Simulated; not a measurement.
# Se2K2Cu2, a composed functional: a self-consistent calculation at fixed positions

Program: an electronic-structure code (development build), plane waves with its own PAW datasets. The cell is a known structure type with other elements put in, then strained and with its atoms displaced. It was generated, and needn't be a real material.

## Input

Lengths are in Å, energies in eV and positions fractional. Keys for the starting density, mixing and convergence are left out.

```yaml
crystal:
  lattice:
    - [4.274704, -0.032478, -0.038546]
    - [-0.032478, 4.35216, -0.003149]
    - [-0.064119, -0.005239, 7.189036]
  atoms:
    - { symbol: Se, position: [0.330276, 0.27672, 0.7467] }
    - { symbol: Se, position: [0.659998, 0.766102, 0.245759] }
    - { symbol: K, position: [0.257436, 0.294688, 0.13752] }
    - { symbol: K, position: [0.828523, 0.756796, 0.872175] }
    - { symbol: Cu, position: [0.812621, 0.143848, 0.49926] }
    - { symbol: Cu, position: [0.198314, 0.748972, 0.491407] }
kpoints:
  mp_grid: { grid: [3, 3, 2], shift: [0, 0, 0] }
magnetization:
  spin_polarized: false
scf:
  occupations: { method: fermi_dirac }
hamiltonian:
  pseudopotentials: { kind: paw }
  xc:
    exchange: pbe
    correlation: pbe
    exx: { coeff: 0.16, omega: 0.151 }
basis:
  ecutwfc: 420
```

## Result

The hybrid ran on the mesh above. Its free energy and density were then corrected to a 4×4×3 mesh, by adding the change that a PBE run showed between the two meshes.

- Free energy: -27268.1014 eV per cell, -4544.6836 eV per atom (its zero depends on the PAW datasets)
- Valence electrons: 88
- k-points at the start of the run: 10
- Spin: not polarised

Electrons near each atom are the smooth valence density's integral over a sphere (radii in Å: Se 1.40, K 1.40, Cu 1.40). The spheres may overlap, only waves up to 11 Å⁻¹ are summed, and the values aren't ionic charges.

| Atom | Electrons |
|---|---|
| Se 1 | 14.98 |
| Se 2 | 15.09 |
| K 3 | 7.97 |
| K 4 | 7.96 |
| Cu 5 | 18.27 |
| Cu 6 | 18.24 |

Long-wave Fourier components of the smooth valence density, as the integral over the cell of the density times exp(-iG·r), in electrons:

| h k l | d, Å | Re | Im |
|---|---|---|---|
| 0 0 1 | 7.188 | -25.4 | -1.37 |
| 0 1 0 | 4.352 | 7.77 | 3.94 |
| 1 0 0 | 4.274 | 0.97 | -1.59 |
| 0 1 -1 | 3.725 | -27.1 | -0.49 |
| 0 1 1 | 3.720 | 6.10 | -4.33 |
| 1 0 -1 | 3.703 | -21.6 | -1.94 |
| 1 0 1 | 3.645 | 2.75 | 3.22 |
| 0 0 2 | 3.594 | 5.68 | 0.76 |
| 1 -1 0 | 3.072 | 7.69 | 10.4 |
| 1 1 0 | 3.026 | 0.36 | 14.9 |
| 1 -1 -1 | 2.837 | 14.4 | -10.4 |
| 1 -1 1 | 2.813 | 38.4 | -6.40 |
| 1 1 -1 | 2.803 | -21.5 | -6.87 |
| 1 1 1 | 2.776 | -44.1 | -5.14 |

This state isn't known to be the ground state.
